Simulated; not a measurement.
# Lu6Bi2Cl, a composed functional: a self-consistent calculation at fixed positions

Program: an electronic-structure code (development build), plane waves with its own PAW datasets. The cell is a known structure type with other elements put in, then strained and with its atoms displaced. It was generated, and needn't be a real material.

## Input

Lengths are in Å, energies in eV and positions fractional. Keys for the starting density, mixing and convergence are left out.

```yaml
crystal:
  lattice:
    - [8.288905, -0.002829, -0.015631]
    - [-4.146902, 7.094154, 0.00397]
    - [-0.008052, -0.002287, 4.244389]
  atoms:
    - { symbol: Lu, position: [0.60479, 0.992159, 0.471219] }
    - { symbol: Lu, position: [0.386447, 0.396514, 0.505157] }
    - { symbol: Lu, position: [0.998243, 0.608166, 0.499329] }
    - { symbol: Bi, position: [0.333974, 0.667161, 0.004622] }
    - { symbol: Bi, position: [0.655823, 0.329527, 0.011035] }
    - { symbol: Lu, position: [0.229019, 0.0003, 0.034575] }
    - { symbol: Lu, position: [0.769338, 0.766135, 0.981899] }
    - { symbol: Lu, position: [0.003925, 0.255975, 0.006373] }
    - { symbol: Cl, position: [0.990823, 0.995966, 0.485137] }
kpoints:
  mp_grid: { grid: [3, 3, 4], shift: [0.0, 0.5, 0.0] }
magnetization:
  spin_polarized: false
scf:
  occupations: { method: fermi_dirac, width: 0.0171 }
  lower_state_search: "off"
hamiltonian:
  pseudopotentials: { kind: paw }
  xc: { exchange: r2scan, correlation: pbe }
basis:
  ecutwfc: 500
```

## Result

- Free energy: -114355.1189 eV per cell, -12706.1243 eV per atom (its zero depends on the PAW datasets)
- Energy extrapolated to zero smearing: -114355.1167 eV per cell
- Valence electrons: 187
- k-points at the start of the run: 19
- Spin: not polarised

Electrons near each atom are the smooth valence density's integral over a sphere (radii in Å: Lu 1.40, Bi 1.40, Cl 1.28). The spheres may overlap, only waves up to 11 Å⁻¹ are summed, and the values aren't ionic charges.

| Atom | Electrons |
|---|---|
| Lu 1 | 22.71 |
| Lu 2 | 22.72 |
| Lu 3 | 22.71 |
| Bi 4 | 13.01 |
| Bi 5 | 12.98 |
| Lu 6 | 22.81 |
| Lu 7 | 22.82 |
| Lu 8 | 22.80 |
| Cl 9 | 6.32 |

Long-wave Fourier components of the smooth valence density, as its integral over the cell times exp(-iG·r), in electrons:

| h k l | d, Å | Re | Im |
|---|---|---|---|
| 1 -1 0 | 7.159 | 6.92 | 1.42 |
| 1 0 0 | 7.154 | 8.29 | -1.37 |
| 0 1 0 | 7.093 | 4.43 | 1.53 |
| 0 0 1 | 4.244 | 16.5 | -7.44 |
| 2 -1 0 | 4.144 | -16.2 | -10.4 |
| 1 -2 0 | 4.108 | -17.2 | 3.84 |
| 1 1 0 | 4.106 | -20.6 | 9.26 |
| 1 0 -1 | 3.656 | 22.9 | -1.14 |
| 1 -1 -1 | 3.655 | 19.1 | -6.28 |
| 1 -1 1 | 3.647 | 16.2 | 3.54 |
| 1 0 1 | 3.644 | 16.1 | 1.31 |
| 0 1 -1 | 3.644 | 20.1 | 5.84 |
| 0 1 1 | 3.640 | 14.8 | -9.38 |
| 2 -2 0 | 3.579 | 0.88 | -4.10 |

This state isn't known to be the ground state.
